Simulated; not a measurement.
# Ag2Al2O4, PBE: a self-consistent calculation at fixed positions

Program: an electronic-structure code (development build), plane waves with its own PAW datasets. The cell is strained, with displaced atoms. It was generated, and needn't be a real material.

## Input

Lengths are in Å, energies in eV and positions fractional. Keys for the starting density, mixing and convergence are left out.

```yaml
crystal:
  lattice:
    - [2.860059, -0.022375, -0.006647]
    - [-1.449407, 2.508462, 0.011873]
    - [-0.026115, 0.038788, 11.268613]
  atoms:
    - { symbol: Ag, position: [0.323063, 0.651724, 0.251009] }
    - { symbol: Ag, position: [0.629376, 0.346407, 0.742156] }
    - { symbol: Al, position: [0.005475, 0.023284, 0.00555] }
    - { symbol: Al, position: [0.063674, 0.984708, 0.476772] }
    - { symbol: O, position: [0.311072, 0.648353, 0.070291] }
    - { symbol: O, position: [0.68381, 0.415379, 0.57249] }
    - { symbol: O, position: [0.36392, 0.722499, 0.450804] }
    - { symbol: O, position: [0.653661, 0.379934, 0.922748] }
kpoints:
  mp_grid: { grid: [7, 7, 2], shift: [0.0, 0.0, 0.5] }
magnetization:
  spin_polarized: false
scf:
  occupations: { method: fermi_dirac }
  lower_state_search: "off"
hamiltonian:
  pseudopotentials: { kind: paw }
  xc: pbe
basis:
  ecutwfc: 420
```

## Result

- Free energy: -18525.1006 eV per cell, -2315.6376 eV per atom (its zero depends on the PAW datasets)
- Energy extrapolated to zero smearing: -18525.0701 eV per cell
- Valence electrons: 68
- k-points at the start of the run: 49
- Spin: not polarised

Electrons near each atom are the smooth valence density's integral over a sphere (radii in Å: Ag 1.40, Al 1.40, O 0.95). The spheres may overlap, only waves up to 11 Å⁻¹ are summed, and the values aren't ionic charges.

| Atom | Electrons |
|---|---|
| Ag 1 | 18.28 |
| Ag 2 | 18.43 |
| Al 3 | 4.63 |
| Al 4 | 6.09 |
| O 5 | 5.96 |
| O 6 | 5.90 |
| O 7 | 6.10 |
| O 8 | 5.89 |

Long-wave Fourier components of the smooth valence density, as the integral over the cell of the density times exp(-iG·r), in electrons:

| h k l | d, Å | Re | Im |
|---|---|---|---|
| 0 0 1 | 11.268 | -1.37 | 0.60 |
| 0 0 2 | 5.634 | -15.1 | -1.94 |
| 0 0 3 | 3.756 | 0.27 | 0.80 |
| 0 0 4 | 2.817 | 22.7 | 1.87 |
| 1 -1 0 | 2.498 | -12.7 | -2.49 |
| 0 1 0 | 2.497 | -21.4 | 2.40 |
| 1 0 0 | 2.465 | -19.6 | -1.77 |
| 1 -1 -1 | 2.443 | -24.7 | -3.27 |
| 0 1 1 | 2.441 | 21.2 | -2.63 |
| 1 -1 1 | 2.436 | 25.9 | 4.73 |
| 0 1 -1 | 2.434 | -22.4 | 0.33 |
| 1 0 -1 | 2.409 | 23.2 | 1.78 |
| 1 0 1 | 2.408 | -21.3 | -3.87 |
| 1 -1 -2 | 2.290 | 3.30 | 0.76 |

This state isn't known to be the ground state.
